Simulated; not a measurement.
# TaO2H4, PBE: a self-consistent calculation at fixed positions

Program: an electronic-structure code (development build), plane waves with its own PAW datasets. The system is an isolated atom, molecule or cluster in a periodic box.

## Input

Lengths are in Å, energies in eV and positions fractional. Keys for the starting density, mixing and convergence are left out.

```yaml
crystal:
  lattice:
    - [13.455183, 0.0, 0.0]
    - [0.0, 13.455183, 0.0]
    - [0.0, 0.0, 13.455183]
  atoms:
    - { symbol: Ta, position: [0.5, 0.5, 0.5] }
    - { symbol: O, position: [0.64867604, 0.5, 0.603141106] }
    - { symbol: H, position: [0.651342463, 0.5, 0.675182956] }
    - { symbol: H, position: [0.717089616, 0.5, 0.580409623] }
    - { symbol: O, position: [0.35132396, 0.5, 0.603141106] }
    - { symbol: H, position: [0.348657537, 0.5, 0.675182956] }
    - { symbol: H, position: [0.282910384, 0.5, 0.580409623] }
kpoints:
  mp_grid: { grid: [1, 1, 1], shift: [0.0, 0.0, 0.0] }
magnetization:
  spin_polarized: false
scf:
  occupations: { method: cold, width: 0.0773 }
  lower_state_search: "off"
hamiltonian:
  pseudopotentials: { kind: paw }
  xc: pbe
total_charge: 1
basis:
  ecutwfc: 420
```

## Result

- Free energy: -11118.1921 eV per cell, -1588.3132 eV per atom (its zero depends on the PAW datasets)
- Energy extrapolated to zero smearing: -11118.1812 eV per cell
- Valence electrons: 28
- k-points at the start of the run: 1
- Spin: not polarised

Electrons near each atom are the smooth valence density's integral over a sphere (radii in Å: Ta 1.40, O 0.95, H 0.66). The spheres may overlap, only waves up to 11 Å⁻¹ are summed, and the values aren't ionic charges.

| Atom | Electrons |
|---|---|
| Ta 1 | 10.57 |
| O 2 | 5.97 |
| H 3 | 1.02 |
| H 4 | 1.02 |
| O 5 | 5.97 |
| H 6 | 1.02 |
| H 7 | 1.02 |

Long-wave Fourier components of the smooth valence density, as its integral over the cell times exp(-iG·r), in electrons:

| h k l | d, Å | Re | Im |
|---|---|---|---|
| 0 0 1 | 13.455 | -23.8 | 9.42 |
| 0 1 0 | 13.455 | -27.1 | 0.00 |
| 1 0 0 | 13.455 | -20.6 | 0.00 |
| 0 1 1 | 9.514 | 23.1 | -9.24 |
| 0 1 -1 | 9.514 | 23.1 | 9.24 |
| 1 0 1 | 9.514 | 18.1 | -5.25 |
| 1 0 -1 | 9.514 | 18.1 | 5.25 |
| 1 1 0 | 9.514 | 19.9 | 0.00 |
| 1 -1 0 | 9.514 | 19.9 | 0.00 |
| 1 1 1 | 7.768 | -17.5 | 5.16 |
| 1 1 -1 | 7.768 | -17.5 | -5.16 |
| 1 -1 1 | 7.768 | -17.5 | 5.16 |
| 1 -1 -1 | 7.768 | -17.5 | -5.16 |
| 0 0 2 | 6.728 | 13.9 | -13.7 |

This state isn't known to be the ground state.
